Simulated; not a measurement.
# Sr2Sn2, PBE0: a self-consistent calculation at fixed positions

Program: an electronic-structure code (development build), plane waves with its own PAW datasets. The cell matches entry 2310469 of the Crystallography Open Database, at 1.044 times its volume per atom.

## Input

Lengths are in Å, energies in eV and positions fractional. Keys for the starting density, mixing and convergence are left out.

```yaml
crystal:
  lattice:
    - [5.106528, 0.0, 0.0]
    - [2.553264, -6.087655, 0.0]
    - [0.0, 0.0, -4.558639]
  atoms:
    - { symbol: Sr, position: [0.132, 0.736, 0.75] }
    - { symbol: Sr, position: [0.868, 0.264, 0.25] }
    - { symbol: Sn, position: [0.422, 0.156, 0.75] }
    - { symbol: Sn, position: [0.578, 0.844, 0.25] }
kpoints:
  mp_grid: { grid: [2, 2, 3], shift: [0, 0, 0] }
magnetization:
  spin_polarized: false
scf:
  occupations: { method: fermi_dirac }
hamiltonian:
  pseudopotentials: { kind: paw }
  xc: pbe0
basis:
  ecutwfc: 420
```

## Result

The hybrid ran on the mesh above. Its free energy and density were then corrected to a 4×3×4 mesh, by adding the change that a PBE run showed between the two meshes.

- Free energy: -19151.2819 eV per cell, -4787.8205 eV per atom (its zero depends on the PAW datasets)
- Valence electrons: 48
- k-points at the start of the run: 6
- Spin: not polarised

Electrons near each atom are the smooth valence density's integral over a sphere (radii in Å: Sr 1.40, Sn 1.40). The spheres may overlap, only waves up to 11 Å⁻¹ are summed, and the values aren't ionic charges.

| Atom | Electrons |
|---|---|
| Sr 1 | 7.99 |
| Sr 2 | 7.99 |
| Sn 3 | 12.28 |
| Sn 4 | 12.28 |

Long-wave Fourier components of the smooth valence density, as its integral over the cell times exp(-iG·r), in electrons:

| h k l | d, Å | Re | Im |
|---|---|---|---|
| 0 1 0 | 6.088 | 12.1 | 0.00 |
| 1 0 0 | 4.709 | -10.1 | 0.00 |
| 1 1 0 | 4.709 | -10.1 | 0.00 |
| 0 1 1 | 3.649 | 4.83 | 0.00 |
| 0 1 -1 | 3.649 | -4.83 | 0.00 |
| 1 0 1 | 3.275 | 15.8 | 0.00 |
| 1 0 -1 | 3.275 | -15.8 | 0.00 |
| 1 1 1 | 3.275 | -15.8 | 0.00 |
| 1 1 -1 | 3.275 | 15.8 | 0.00 |
| 1 2 0 | 3.177 | -9.47 | 0.00 |
| 1 -1 0 | 3.177 | -9.47 | 0.00 |
| 0 2 0 | 3.044 | -15.7 | 0.00 |
| 1 2 1 | 2.607 | -18.7 | 0.00 |
| 1 2 -1 | 2.607 | 18.7 | 0.00 |

This state isn't known to be the ground state.
